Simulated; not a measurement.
# O8Ag2I2, r2SCAN: a self-consistent calculation at fixed positions

Program: an electronic-structure code (development build), plane waves with its own PAW datasets. The cell is disordered. It was generated, and needn't be a real material.

## Input

Lengths are in Å, energies in eV and positions fractional. Keys for the starting density, mixing and convergence are left out.

```yaml
crystal:
  lattice:
    - [5.189357, -0.926701, 0.713145]
    - [0.37579, 5.24555, -2.587278]
    - [-0.917069, 0.447146, 6.298168]
  atoms:
    - { symbol: O, position: [0.111302, 0.827663, 0.761855] }
    - { symbol: O, position: [0.794677, 0.57792, 0.786728] }
    - { symbol: O, position: [0.45829, 0.565597, 0.630512] }
    - { symbol: O, position: [0.153985, 0.371138, 0.415011] }
    - { symbol: O, position: [0.397924, 0.799512, 0.944579] }
    - { symbol: O, position: [0.768794, 0.444624, 0.389456] }
    - { symbol: O, position: [0.753286, 0.418118, 0.044258] }
    - { symbol: O, position: [0.787458, 0.798346, 0.591651] }
    - { symbol: Ag, position: [0.114827, 0.284463, 0.784193] }
    - { symbol: Ag, position: [0.851001, 0.023559, 0.099714] }
    - { symbol: I, position: [0.166577, 0.706515, 0.257147] }
    - { symbol: I, position: [0.579387, 0.130294, 0.545376] }
kpoints:
  mp_grid: { grid: [4, 4, 3], shift: [0.5, 0.5, 0.0] }
magnetization:
  spin_polarized: false
scf:
  occupations: { method: fermi_dirac }
  lower_state_search: "off"
hamiltonian:
  pseudopotentials: { kind: paw }
  xc: r2scan
basis:
  ecutwfc: 500
```

## Result

- Free energy: -34775.8783 eV per cell, -2897.9899 eV per atom (its zero depends on the PAW datasets)
- Energy extrapolated to zero smearing: -34775.7205 eV per cell
- Valence electrons: 120
- k-points at the start of the run: 24
- Spin: not polarised

Electrons near each atom are the smooth valence density's integral over a sphere (radii in Å: O 0.95, Ag 1.40, I 1.40). The spheres may overlap, only waves up to 11 Å⁻¹ are summed, and the values aren't ionic charges.

| Atom | Electrons |
|---|---|
| O 1 | 5.24 |
| O 2 | 5.26 |
| O 3 | 5.20 |
| O 4 | 5.30 |
| O 5 | 5.27 |
| O 6 | 5.25 |
| O 7 | 5.27 |
| O 8 | 5.27 |
| Ag 9 | 17.78 |
| Ag 10 | 17.75 |
| I 11 | 14.76 |
| I 12 | 14.81 |

Long-wave Fourier components of the smooth valence density, as its integral over the cell times exp(-iG·r), in electrons:

| h k l | d, Å | Re | Im |
|---|---|---|---|
| 0 0 1 | 5.874 | -2.32 | 8.12 |
| 0 1 0 | 5.334 | 0.97 | -3.86 |
| 1 0 0 | 5.238 | 17.9 | 5.60 |
| 0 1 -1 | 5.048 | -4.17 | 10.1 |
| 1 -1 0 | 4.111 | -8.36 | 12.1 |
| 1 0 -1 | 4.088 | 11.1 | 6.29 |
| 1 -1 1 | 3.811 | 4.23 | 27.3 |
| 1 0 1 | 3.753 | 19.8 | -2.05 |
| 1 1 -1 | 3.481 | -2.82 | 9.30 |
| 1 1 0 | 3.450 | 5.43 | 8.00 |
| 0 1 1 | 3.352 | 17.4 | 0.82 |
| 0 1 -2 | 3.142 | 10.0 | 10.0 |
| 1 -1 -1 | 3.050 | 7.20 | -5.11 |
| 0 0 2 | 2.937 | -5.71 | -8.19 |

This state isn't known to be the ground state.
